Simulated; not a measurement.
# Cl2Ce2O2TbRhIn5, BLYP: a self-consistent calculation at fixed positions

Program: an electronic-structure code (development build), plane waves with its own PAW datasets. The cell is a stack of two films. It was generated, and needn't be a real material.

## Input

Lengths are in Å, energies in eV and positions fractional. Keys for the starting density, mixing and convergence are left out.

```yaml
crystal:
  lattice:
    - [4.473685, -0.05409, 0.045497]
    - [-0.05409, 4.397081, 0.042124]
    - [0.157948, 0.146236, 15.783967]
  atoms:
    - { symbol: Cl, position: [0.614058, 0.127162, 0.050595] }
    - { symbol: Cl, position: [0.117656, 0.641447, 0.345453] }
    - { symbol: Ce, position: [0.62789, 0.120476, 0.275822] }
    - { symbol: Ce, position: [0.111345, 0.642918, 0.131935] }
    - { symbol: O, position: [0.6402, 0.624334, 0.199244] }
    - { symbol: O, position: [0.124556, 0.128455, 0.206034] }
    - { symbol: Tb, position: [0.810671, 0.259169, 0.891147] }
    - { symbol: Rh, position: [0.820117, 0.240789, 0.613162] }
    - { symbol: In, position: [0.2946, 0.740183, 0.895496] }
    - { symbol: In, position: [0.809325, 0.740777, 0.505567] }
    - { symbol: In, position: [0.307121, 0.24185, 0.508118] }
    - { symbol: In, position: [0.810759, 0.74328, 0.724206] }
    - { symbol: In, position: [0.320675, 0.230237, 0.723481] }
kpoints:
  mp_grid: { grid: [4, 4, 2], shift: [0.5, 0.5, 0.5] }
magnetization:
  spin_polarized: false
scf:
  occupations: { method: gaussian, width: 0.0526 }
  lower_state_search: "off"
hamiltonian:
  pseudopotentials: { kind: paw }
  xc: blyp
basis:
  ecutwfc: 420
```

## Result

- Free energy: -60956.6295 eV per cell, -4688.9715 eV per atom (its zero depends on the PAW datasets)
- Energy extrapolated to zero smearing: -60956.5863 eV per cell
- Valence electrons: 151
- k-points at the start of the run: 16
- Spin: not polarised

Electrons near each atom are the smooth valence density's integral over a sphere (radii in Å: Cl 1.28, Ce 1.40, O 0.95, Tb 1.40, Rh 1.40, In 1.40). The spheres may overlap, only waves up to 11 Å⁻¹ are summed, and the values aren't ionic charges.

| Atom | Electrons |
|---|---|
| Cl 1 | 6.25 |
| Cl 2 | 6.23 |
| Ce 3 | 9.21 |
| Ce 4 | 9.24 |
| O 5 | 5.64 |
| O 6 | 5.64 |
| Tb 7 | 16.90 |
| Rh 8 | 16.28 |
| In 9 | 11.55 |
| In 10 | 11.47 |
| In 11 | 11.48 |
| In 12 | 11.51 |
| In 13 | 11.49 |

Long-wave Fourier components of the smooth valence density, as its integral over the cell times exp(-iG·r), in electrons:

| h k l | d, Å | Re | Im |
|---|---|---|---|
| 0 0 1 | 15.779 | -5.70 | 17.6 |
| 0 0 2 | 7.890 | -7.35 | -8.12 |
| 0 0 3 | 5.260 | -17.5 | 23.6 |
| 1 0 0 | 4.472 | 8.97 | 17.5 |
| 0 1 0 | 4.396 | 1.06 | -17.4 |
| 1 0 1 | 4.326 | -14.3 | -1.37 |
| 1 0 -1 | 4.279 | 7.07 | -8.31 |
| 0 1 1 | 4.255 | 12.6 | 5.95 |
| 0 1 -1 | 4.213 | -13.9 | 5.66 |
| 0 0 4 | 3.945 | 0.10 | 13.5 |
| 1 0 2 | 3.925 | 7.95 | -2.41 |
| 0 1 2 | 3.872 | -8.66 | -3.59 |
| 1 0 -2 | 3.857 | -5.97 | 4.85 |
| 0 1 -2 | 3.809 | 5.80 | -1.19 |

This state isn't known to be the ground state.
